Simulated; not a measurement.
# I2N2O2, PBE0: a self-consistent calculation at fixed positions

Program: an electronic-structure code (development build), plane waves with its own PAW datasets. The cell is a known structure type with other elements put in, at an estimated volume. It was generated, and needn't be a real material.

## Input

Lengths are in Å, energies in eV and positions fractional. Keys for the starting density, mixing and convergence are left out.

```yaml
crystal:
  lattice:
    - [3.630818, 0.0, 0.0]
    - [0.0, 3.630818, 0.0]
    - [0.0, 0.0, 8.331601]
  atoms:
    - { symbol: I, position: [0.25, 0.25, 0.649] }
    - { symbol: I, position: [0.75, 0.75, 0.351] }
    - { symbol: "N", position: [0.25, 0.25, 0.206] }
    - { symbol: "N", position: [0.75, 0.75, 0.794] }
    - { symbol: O, position: [0.75, 0.25, 0.0] }
    - { symbol: O, position: [0.25, 0.75, 0.0] }
kpoints:
  mp_grid: { grid: [3, 3, 1], shift: [0, 0, 0] }
magnetization:
  spin_polarized: false
scf:
  occupations: { method: gaussian, width: 0.0913 }
hamiltonian:
  pseudopotentials: { kind: paw }
  xc: pbe0
basis:
  ecutwfc: 420
```

## Result

The hybrid ran on the mesh above. Its free energy and density were then corrected to a 5×5×2 mesh, by adding the change that a PBE run showed between the two meshes.

- Free energy: -16909.3011 eV per cell, -2818.2169 eV per atom (its zero depends on the PAW datasets)
- Valence electrons: 56
- k-points at the start of the run: 3
- Spin: not polarised

Electrons near each atom are the smooth valence density's integral over a sphere (radii in Å: I 1.40, N 1.02, O 0.95). The spheres may overlap, only waves up to 11 Å⁻¹ are summed, and the values aren't ionic charges.

| Atom | Electrons |
|---|---|
| I 1 | 14.81 |
| I 2 | 14.81 |
| N 3 | 4.00 |
| N 4 | 4.00 |
| O 5 | 5.09 |
| O 6 | 5.09 |

Long-wave Fourier components of the smooth valence density, as its integral over the cell times exp(-iG·r), in electrons:

| h k l | d, Å | Re | Im |
|---|---|---|---|
| 0 0 1 | 8.332 | -4.32 | 0.00 |
| 0 0 2 | 4.166 | -3.85 | 0.00 |
| 0 1 1 | 3.329 | 11.0 | 0.00 |
| 0 1 -1 | 3.329 | -11.0 | 0.00 |
| 1 0 1 | 3.329 | 11.0 | 0.00 |
| 1 0 -1 | 3.329 | -11.0 | 0.00 |
| 0 0 3 | 2.777 | 21.4 | 0.00 |
| 0 1 2 | 2.737 | -20.5 | 0.00 |
| 0 1 -2 | 2.737 | 20.5 | 0.00 |
| 1 0 2 | 2.737 | -20.5 | 0.00 |
| 1 0 -2 | 2.737 | 20.5 | 0.00 |
| 1 1 0 | 2.567 | -15.1 | 0.00 |
| 1 -1 0 | 2.567 | 15.1 | 0.00 |
| 1 1 1 | 2.454 | 15.7 | 0.00 |

This state isn't known to be the ground state.
